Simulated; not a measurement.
# Hg2Cl8CoRb2, r2SCAN +U: a self-consistent calculation at fixed positions

Program: an electronic-structure code (development build), plane waves with its own PAW datasets. The cell is a known structure type with other elements put in, then strained and with its atoms displaced. It was generated, and needn't be a real material.

## Input

Lengths are in Å, energies in eV and positions fractional. Keys for the starting density, mixing and convergence are left out.

```yaml
crystal:
  lattice:
    - [5.771984, 3.426894, -0.007478]
    - [5.750124, -3.390191, -0.021552]
    - [3.402135, -0.008316, -9.219335]
  atoms:
    - { symbol: Hg, position: [0.149433, 0.156454, 0.634294] }
    - { symbol: Hg, position: [0.831247, 0.845783, 0.403577] }
    - { symbol: Cl, position: [0.926373, 0.888757, 0.684124] }
    - { symbol: Cl, position: [0.091799, 0.085951, 0.328151] }
    - { symbol: Cl, position: [0.845527, 0.413836, 0.85561] }
    - { symbol: Cl, position: [0.654957, 0.083381, 0.104268] }
    - { symbol: Cl, position: [0.070997, 0.617749, 0.168659] }
    - { symbol: Cl, position: [0.354319, 0.914129, 0.870278] }
    - { symbol: Co, position: [0.001369, 0.007445, 0.984603] }
    - { symbol: Rb, position: [0.346193, 0.415818, 0.851669] }
    - { symbol: Rb, position: [0.588048, 0.614046, 0.17897] }
    - { symbol: Cl, position: [0.37131, 0.315186, 0.520108] }
    - { symbol: Cl, position: [0.65411, 0.657624, 0.510718] }
kpoints:
  mp_grid: { grid: [3, 3, 2], shift: [0.5, 0.0, 0.5] }
magnetization:
  spin_polarized: false
scf:
  occupations: { method: fermi_dirac }
  lower_state_search: "off"
hamiltonian:
  pseudopotentials: { kind: paw }
  xc: r2scan
  hubbard: { projectors: atomic, sites: [{ species: Co, l: d, u_eff: 2.39 }] }
basis:
  ecutwfc: 500
```

## Result

- Free energy: -48022.1399 eV per cell, -3694.0108 eV per atom (its zero depends on the PAW datasets)
- Energy extrapolated to zero smearing: -48022.0706 eV per cell
- Valence electrons: 131
- k-points at the start of the run: 9
- Spin: not polarised

Electrons near each atom are the smooth valence density's integral over a sphere (radii in Å: Hg 1.40, Cl 1.28, Co 1.39, Rb 1.40). The spheres may overlap, only waves up to 11 Å⁻¹ are summed, and the values aren't ionic charges.

| Atom | Electrons |
|---|---|
| Hg 1 | 18.67 |
| Hg 2 | 18.80 |
| Cl 3 | 6.14 |
| Cl 4 | 6.13 |
| Cl 5 | 6.20 |
| Cl 6 | 6.28 |
| Cl 7 | 6.20 |
| Cl 8 | 6.29 |
| Co 9 | 16.47 |
| Rb 10 | 7.46 |
| Rb 11 | 7.45 |
| Cl 12 | 6.44 |
| Cl 13 | 6.61 |

Eigenvalues of the Hubbard occupation matrices (for one spin):

- Co 9 3d: 0.37 0.59 0.97 0.99 0.99

Long-wave Fourier components of the smooth valence density, as its integral over the cell times exp(-iG·r), in electrons:

| h k l | d, Å | Re | Im |
|---|---|---|---|
| 0 0 1 | 9.211 | -5.27 | 5.79 |
| 1 0 0 | 5.784 | 28.8 | 1.42 |
| 0 1 0 | 5.745 | 28.2 | 1.49 |
| 1 1 1 | 5.584 | 43.1 | -0.58 |
| 1 1 0 | 5.400 | 1.23 | -1.52 |
| 1 0 1 | 5.360 | 20.8 | 0.80 |
| 0 1 1 | 5.350 | 20.1 | -0.29 |
| 0 0 2 | 4.605 | 13.2 | 2.22 |
| 1 0 -1 | 4.538 | -20.4 | -5.91 |
| 0 1 -1 | 4.507 | -20.7 | -5.03 |
| 1 1 2 | 4.327 | -5.06 | 10.2 |
| 1 1 -1 | 4.079 | 9.30 | -2.17 |
| 0 1 2 | 3.979 | 0.19 | 2.50 |
| 1 0 2 | 3.975 | -7.38 | 8.72 |

A later search on this cell and these settings reached a state 13 meV per atom lower, so the state above isn't the ground state.
